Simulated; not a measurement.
# Cl8, PBEsol: a self-consistent calculation at fixed positions

Program: an electronic-structure code (development build), plane waves with its own PAW datasets. The cell is a known structure type with other elements put in, at an estimated volume, with no exact symmetry. It was generated, and needn't be a real material.

## Input

Lengths are in Å, energies in eV and positions fractional. Keys for the starting density, mixing and convergence are left out.

```yaml
crystal:
  lattice:
    - [-6.45642179, -0.15763656, 0.03709136]
    - [-0.20866616, -8.22184763, 0.10449934]
    - [-0.02662929, -0.05667753, 4.40095199]
  atoms:
    - { symbol: Cl, position: [0.995351, 0.894906, 0.126996] }
    - { symbol: Cl, position: [0.481533, 0.89413, 0.62643] }
    - { symbol: Cl, position: [0.986265, 0.60304, 0.625949] }
    - { symbol: Cl, position: [0.535049, 0.591609, 0.185532] }
    - { symbol: Cl, position: [0.998687, 0.087134, 0.872638] }
    - { symbol: Cl, position: [0.499548, 0.125991, 0.369482] }
    - { symbol: Cl, position: [0.003186, 0.402543, 0.377357] }
    - { symbol: Cl, position: [0.510556, 0.41765, 0.871704] }
kpoints:
  mp_grid: { grid: [3, 3, 4], shift: [0.5, 0.5, 0.5] }
magnetization:
  spin_polarized: false
scf:
  occupations: { method: fermi_dirac }
  lower_state_search: "off"
hamiltonian:
  pseudopotentials: { kind: paw }
  xc: pbesol
basis:
  ecutwfc: 420
```

## Result

- Free energy: -8485.8836 eV per cell, -1060.7354 eV per atom (its zero depends on the PAW datasets)
- Energy extrapolated to zero smearing: -8485.8820 eV per cell
- Valence electrons: 56
- k-points at the start of the run: 18
- Spin: not polarised

Electrons near each atom are the smooth valence density's integral over a sphere (radii in Å: Cl 1.28). The spheres may overlap, only waves up to 11 Å⁻¹ are summed, and the values aren't ionic charges.

| Atom | Electrons |
|---|---|
| Cl 1 | 6.32 |
| Cl 2 | 6.01 |
| Cl 3 | 6.20 |
| Cl 4 | 6.16 |
| Cl 5 | 6.32 |
| Cl 6 | 6.00 |
| Cl 7 | 6.20 |
| Cl 8 | 6.15 |

Long-wave Fourier components of the smooth valence density, as its integral over the cell times exp(-iG·r), in electrons:

| h k l | d, Å | Re | Im |
|---|---|---|---|
| 0 1 0 | 8.212 | -1.17 | 0.49 |
| 1 0 0 | 6.450 | 0.18 | 1.60 |
| 1 1 0 | 5.199 | 0.72 | -0.96 |
| 1 -1 0 | 4.955 | 1.68 | -2.84 |
| 0 0 1 | 4.400 | -1.55 | -1.00 |
| 0 2 0 | 4.106 | 11.8 | -0.11 |
| 0 1 1 | 3.920 | 1.03 | 1.01 |
| 0 1 -1 | 3.838 | 1.95 | -1.17 |
| 1 0 1 | 3.653 | 1.87 | 1.77 |
| 1 0 -1 | 3.616 | 0.43 | -0.09 |
| 1 2 0 | 3.544 | 2.17 | 1.06 |
| 1 1 1 | 3.400 | 16.9 | 0.76 |
| 1 -2 0 | 3.389 | -0.55 | -0.03 |
| 1 1 -1 | 3.318 | 15.6 | 0.35 |

This state isn't known to be the ground state.
